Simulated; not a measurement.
# MgB2H2In2, a composed functional: a self-consistent calculation at fixed positions

Program: an electronic-structure code (development build), plane waves with its own PAW datasets. The cell is a stack of two films. It was generated, and needn't be a real material.

## Input

Lengths are in Å, energies in eV and positions fractional. Keys for the starting density, mixing and convergence are left out.

```yaml
crystal:
  lattice:
    - [3.514342, -0.013498, -0.027864]
    - [-0.017428, 4.522103, 0.147776]
    - [-0.063347, 0.260197, 7.830837]
  atoms:
    - { symbol: Mg, position: [0.571938, 0.369328, 0.204115] }
    - { symbol: B, position: [0.554517, 0.873686, 0.038187] }
    - { symbol: B, position: [0.060441, 0.874457, 0.117359] }
    - { symbol: H, position: [0.004337, 0.121926, 0.457896] }
    - { symbol: H, position: [0.496075, 0.629306, 0.782285] }
    - { symbol: In, position: [0.500955, 0.882254, 0.459577] }
    - { symbol: In, position: [0.00328, 0.362449, 0.788623] }
kpoints:
  mp_grid: { grid: [5, 4, 3], shift: [0.5, 0.0, 0.5] }
magnetization:
  spin_polarized: false
scf:
  occupations: { method: fermi_dirac }
  lower_state_search: "off"
hamiltonian:
  pseudopotentials: { kind: paw }
  xc: { exchange: r2scan, correlation: pbesol }
basis:
  ecutwfc: 500
```

## Result

- Free energy: -13511.5439 eV per cell, -1930.2206 eV per atom (its zero depends on the PAW datasets)
- Energy extrapolated to zero smearing: -13511.5003 eV per cell
- Valence electrons: 44
- k-points at the start of the run: 31
- Spin: not polarised

Electrons near each atom are the smooth valence density's integral over a sphere (radii in Å: Mg 1.40, B 1.15, H 0.66, In 1.40). The spheres may overlap, only waves up to 11 Å⁻¹ are summed, and the values aren't ionic charges.

| Atom | Electrons |
|---|---|
| Mg 1 | 8.72 |
| B 2 | 2.52 |
| B 3 | 2.52 |
| H 4 | 0.61 |
| H 5 | 0.59 |
| In 6 | 11.37 |
| In 7 | 11.28 |

Long-wave Fourier components of the smooth valence density, as its integral over the cell times exp(-iG·r), in electrons:

| h k l | d, Å | Re | Im |
|---|---|---|---|
| 0 0 1 | 7.817 | -2.10 | -2.14 |
| 0 1 0 | 4.515 | -1.65 | -3.73 |
| 0 1 1 | 4.026 | -4.48 | -10.8 |
| 0 0 2 | 3.909 | -4.84 | 2.49 |
| 0 1 -1 | 3.803 | -11.0 | -2.05 |
| 1 0 0 | 3.514 | -6.77 | 3.05 |
| 1 0 -1 | 3.224 | 3.63 | -13.6 |
| 1 0 1 | 3.186 | 9.50 | 15.3 |
| 0 1 2 | 3.056 | 14.0 | 15.8 |
| 0 1 -2 | 2.863 | 15.6 | 11.5 |
| 1 -1 0 | 2.782 | -6.63 | 4.69 |
| 1 1 0 | 2.764 | -2.43 | -8.50 |
| 1 -1 -1 | 2.666 | 14.6 | -0.53 |
| 1 0 -2 | 2.634 | -7.78 | -4.79 |

This state isn't known to be the ground state.
